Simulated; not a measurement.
# CdHgO2, r2SCAN: a self-consistent calculation at fixed positions

Program: an electronic-structure code (development build), plane waves with its own PAW datasets. The cell matches entry 2002689 of the Crystallography Open Database, at 0.996 times its volume per atom.

## Input

Lengths are in Å, energies in eV and positions fractional. Keys for the starting density, mixing and convergence are left out.

```yaml
crystal:
  lattice:
    - [2.962244, 1.723524, 0.0]
    - [2.962244, -1.723524, 0.0]
    - [0.129025, 0.0, -5.866152]
  atoms:
    - { symbol: Cd, position: [0.0, 0.0, 0.0] }
    - { symbol: Hg, position: [0.5, 0.5, 0.5] }
    - { symbol: O, position: [0.3343, 0.3343, 0.2067] }
    - { symbol: O, position: [0.6657, 0.6657, 0.7933] }
kpoints:
  mp_grid: { grid: [6, 6, 3], shift: [0.5, 0.5, 0.5] }
magnetization:
  spin_polarized: false
scf:
  occupations: { method: gaussian, width: 0.1321 }
  lower_state_search: "off"
hamiltonian:
  pseudopotentials: { kind: paw }
  xc: r2scan
basis:
  ecutwfc: 500
```

## Result

- Free energy: -23231.3528 eV per cell, -5807.8382 eV per atom (its zero depends on the PAW datasets)
- Energy extrapolated to zero smearing: -23231.3528 eV per cell
- Valence electrons: 52
- k-points at the start of the run: 33
- Spin: not polarised

Electrons near each atom are the smooth valence density's integral over a sphere (radii in Å: Cd 1.40, Hg 1.40, O 0.95). The spheres may overlap, only waves up to 11 Å⁻¹ are summed, and the values aren't ionic charges.

| Atom | Electrons |
|---|---|
| Cd 1 | 18.67 |
| Hg 2 | 18.77 |
| O 3 | 5.65 |
| O 4 | 5.65 |

Long-wave Fourier components of the smooth valence density, as its integral over the cell times exp(-iG·r), in electrons:

| h k l | d, Å | Re | Im |
|---|---|---|---|
| 0 0 1 | 5.866 | 3.38 | 0.00 |
| 0 1 0 | 2.979 | -3.48 | 0.00 |
| 1 0 0 | 2.979 | -3.48 | 0.00 |
| 1 1 0 | 2.962 | 21.3 | 0.00 |
| 0 0 2 | 2.933 | 17.9 | 0.00 |
| 0 1 1 | 2.668 | 15.6 | 0.00 |
| 1 0 1 | 2.668 | 15.6 | 0.00 |
| 1 1 1 | 2.667 | 7.01 | 0.00 |
| 0 1 -1 | 2.644 | 29.1 | 0.00 |
| 1 0 -1 | 2.644 | 29.1 | 0.00 |
| 1 1 -1 | 2.621 | -6.58 | 0.00 |
| 1 1 2 | 2.107 | 24.3 | 0.00 |
| 0 1 2 | 2.102 | 1.29 | 0.00 |
| 1 0 2 | 2.102 | 1.29 | 0.00 |

This state isn't known to be the ground state.
